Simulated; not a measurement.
# Re2, a composed functional: a self-consistent calculation at fixed positions

Program: an electronic-structure code (development build), plane waves with its own PAW datasets. The cell matches entry 9008512 of the Crystallography Open Database, at 1.039 times its volume per atom.

## Input

Lengths are in Å, energies in eV and positions fractional. Keys for the starting density, mixing and convergence are left out.

```yaml
crystal:
  lattice:
    - [1.398142, 2.42165, 0.0]
    - [-1.398142, 2.42165, 0.0]
    - [0.0, 0.0, 4.5155]
  atoms:
    - { symbol: Re, position: [0.33333, 0.33334, 0.25] }
    - { symbol: Re, position: [0.66666, 0.66667, 0.75] }
kpoints:
  mp_grid: { grid: [7, 7, 4], shift: [0.0, 0.0, 0.0] }
magnetization:
  spin_polarized: false
scf:
  occupations: { method: methfessel_paxton, width: 0.0815 }
  lower_state_search: "off"
hamiltonian:
  pseudopotentials: { kind: paw }
  xc: { exchange: r2scan, correlation: pbesol }
basis:
  ecutwfc: 500
```

## Result

- Free energy: -21786.6874 eV per cell, -10893.3437 eV per atom (its zero depends on the PAW datasets)
- Energy extrapolated to zero smearing: -21786.6870 eV per cell
- Valence electrons: 30
- k-points at the start of the run: 24
- Spin: not polarised

Electrons near each atom are the smooth valence density's integral over a sphere (radii in Å: Re 1.40). The spheres may overlap, only waves up to 11 Å⁻¹ are summed, and the values aren't ionic charges.

| Atom | Electrons |
|---|---|
| Re 1 | 13.86 |
| Re 2 | 13.86 |

Long-wave Fourier components of the smooth valence density, as its integral over the cell times exp(-iG·r), in electrons:

| h k l | d, Å | Re | Im |
|---|---|---|---|
| 0 1 0 | 2.422 | -6.23 | 0.00 |
| 1 0 0 | 2.422 | -6.23 | 0.00 |
| 1 1 0 | 2.422 | -6.23 | 0.00 |
| 0 0 2 | 2.258 | -11.2 | 0.00 |
| 0 1 1 | 2.134 | -8.80 | 0.00 |
| 0 1 -1 | 2.134 | 8.80 | 0.00 |
| 1 0 1 | 2.134 | -8.80 | 0.00 |
| 1 0 -1 | 2.134 | 8.80 | 0.00 |
| 1 1 1 | 2.134 | 8.80 | 0.00 |
| 1 1 -1 | 2.134 | -8.80 | 0.00 |
| 0 1 2 | 1.651 | 2.96 | 0.00 |
| 0 1 -2 | 1.651 | 2.96 | 0.00 |
| 1 0 2 | 1.651 | 2.96 | 0.00 |
| 1 0 -2 | 1.651 | 2.96 | 0.00 |

This state isn't known to be the ground state.
